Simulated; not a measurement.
# Gd2C2N6Os6, a composed functional: a self-consistent calculation at fixed positions

Program: an electronic-structure code (development build), plane waves with its own PAW datasets. The cell is disordered. It was generated, and needn't be a real material.

## Input

Lengths are in Å, energies in eV and positions fractional. Keys for the starting density, mixing and convergence are left out.

```yaml
crystal:
  lattice:
    - [4.924628, -0.467154, 0.401956]
    - [1.150692, 7.761047, -0.526865]
    - [0.091785, 1.331935, 5.584435]
  atoms:
    - { symbol: Gd, position: [0.190435, 0.403991, 0.657739] }
    - { symbol: Gd, position: [0.731377, 0.467427, 0.081297] }
    - { symbol: C, position: [0.805195, 0.108305, 0.622495] }
    - { symbol: C, position: [0.995125, 0.13073, 0.965141] }
    - { symbol: "N", position: [0.234788, 0.420093, 0.090516] }
    - { symbol: "N", position: [0.356155, 0.708767, 0.589206] }
    - { symbol: "N", position: [0.504396, 0.762458, 0.852052] }
    - { symbol: "N", position: [0.924892, 0.62307, 0.383313] }
    - { symbol: "N", position: [0.691154, 0.362518, 0.691443] }
    - { symbol: "N", position: [0.591778, 0.570568, 0.467434] }
    - { symbol: Os, position: [0.190149, 0.16318, 0.308583] }
    - { symbol: Os, position: [0.175789, 0.941655, 0.709666] }
    - { symbol: Os, position: [0.500004, 0.113364, 0.928368] }
    - { symbol: Os, position: [0.740308, 0.851208, 0.521001] }
    - { symbol: Os, position: [0.819039, 0.840719, 0.063896] }
    - { symbol: Os, position: [0.304217, 0.725447, 0.207917] }
kpoints:
  mp_grid: { grid: [4, 3, 3], shift: [0.5, 0.0, 0.0] }
magnetization:
  spin_polarized: false
scf:
  occupations: { method: fermi_dirac, width: 0.0502 }
  lower_state_search: standard
hamiltonian:
  pseudopotentials: { kind: paw }
  xc: { exchange: r2scan, correlation: pbe }
basis:
  ecutwfc: 500
```

## Result

- Free energy: -89838.6784 eV per cell, -5614.9174 eV per atom (its zero depends on the PAW datasets)
- Energy extrapolated to zero smearing: -89838.6181 eV per cell
- Valence electrons: 170
- k-points at the start of the run: 18
- Spin: not polarised

Electrons near each atom are the smooth valence density's integral over a sphere (radii in Å: Gd 1.40, C 1.06, N 1.02, Os 1.40). The spheres may overlap, only waves up to 11 Å⁻¹ are summed, and the values aren't ionic charges.

| Atom | Electrons |
|---|---|
| Gd 1 | 15.89 |
| Gd 2 | 15.86 |
| C 3 | 3.48 |
| C 4 | 3.44 |
| N 5 | 4.65 |
| N 6 | 4.82 |
| N 7 | 4.83 |
| N 8 | 4.80 |
| N 9 | 4.60 |
| N 10 | 4.70 |
| Os 11 | 14.64 |
| Os 12 | 14.95 |
| Os 13 | 14.74 |
| Os 14 | 14.79 |
| Os 15 | 14.91 |
| Os 16 | 14.75 |

Long-wave Fourier components of the smooth valence density, as its integral over the cell times exp(-iG·r), in electrons:

| h k l | d, Å | Re | Im |
|---|---|---|---|
| 0 1 0 | 7.749 | 6.80 | 12.6 |
| 0 0 1 | 5.650 | 5.73 | 1.91 |
| 0 1 1 | 4.968 | 11.2 | 4.71 |
| 1 0 0 | 4.947 | -1.92 | -6.23 |
| 0 1 -1 | 4.247 | -8.19 | -15.8 |
| 1 1 0 | 4.238 | -11.1 | -6.78 |
| 1 -1 0 | 4.104 | 16.5 | 1.20 |
| 0 2 0 | 3.875 | -0.37 | 14.2 |
| 1 0 1 | 3.850 | -5.44 | 8.04 |
| 1 1 1 | 3.656 | -5.30 | 1.91 |
| 1 0 -1 | 3.606 | -12.9 | 15.1 |
| 0 2 1 | 3.471 | -16.1 | 11.5 |
| 1 -1 -1 | 3.372 | -6.81 | -8.86 |
| 1 -1 1 | 3.272 | -13.8 | -22.3 |

This state isn't known to be the ground state.
